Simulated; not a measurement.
# CsCl, r2SCAN: a self-consistent calculation at fixed positions

Program: an electronic-structure code (development build), plane waves with its own PAW datasets. The cell is a known structure type with other elements put in, at an estimated volume. It was generated, and needn't be a real material.

## Input

Lengths are in Å, energies in eV and positions fractional. Keys for the starting density, mixing and convergence are left out.

```yaml
crystal:
  lattice:
    - [0.0, 3.212717, 3.212717]
    - [3.212717, 0.0, 3.212717]
    - [3.212717, 3.212717, 0.0]
  atoms:
    - { symbol: Cs, position: [0.0, 0.0, 0.0] }
    - { symbol: Cl, position: [0.5, 0.5, 0.5] }
kpoints:
  mp_grid: { grid: [5, 5, 5], shift: [0.0, 0.0, 0.0] }
magnetization:
  spin_polarized: false
scf:
  occupations: { method: methfessel_paxton, width: 0.0144 }
  lower_state_search: "off"
hamiltonian:
  pseudopotentials: { kind: paw }
  xc: r2scan
basis:
  ecutwfc: 500
```

## Result

- Free energy: -6773.5879 eV per cell, -3386.7939 eV per atom (its zero depends on the PAW datasets)
- Energy extrapolated to zero smearing: -6773.5879 eV per cell
- Valence electrons: 16
- k-points at the start of the run: 10
- Spin: not polarised

Electrons near each atom are the smooth valence density's integral over a sphere (radii in Å: Cs 1.40, Cl 1.28). The spheres may overlap, only waves up to 11 Å⁻¹ are summed, and the values aren't ionic charges.

| Atom | Electrons |
|---|---|
| Cs 1 | 6.74 |
| Cl 2 | 6.30 |

Long-wave Fourier components of the smooth valence density, as its integral over the cell times exp(-iG·r), in electrons:

| h k l | d, Å | Re | Im |
|---|---|---|---|
| 0 0 1 | 3.710 | -0.32 | 0.00 |
| 0 1 0 | 3.710 | -0.32 | 0.00 |
| 1 0 0 | 3.710 | -0.32 | 0.00 |
| 1 1 1 | 3.710 | -0.32 | 0.00 |
| 0 1 1 | 3.213 | 7.39 | 0.00 |
| 1 0 1 | 3.213 | 7.39 | 0.00 |
| 1 1 0 | 3.213 | 7.39 | 0.00 |
| 0 1 -1 | 2.272 | 3.31 | 0.00 |
| 1 0 -1 | 2.272 | 3.31 | 0.00 |
| 1 1 2 | 2.272 | 3.31 | 0.00 |
| 1 2 1 | 2.272 | 3.31 | 0.00 |
| 1 -1 0 | 2.272 | 3.31 | 0.00 |
| 2 1 1 | 2.272 | 3.31 | 0.00 |
| 1 1 -1 | 1.937 | -0.73 | 0.00 |

This state isn't known to be the ground state.
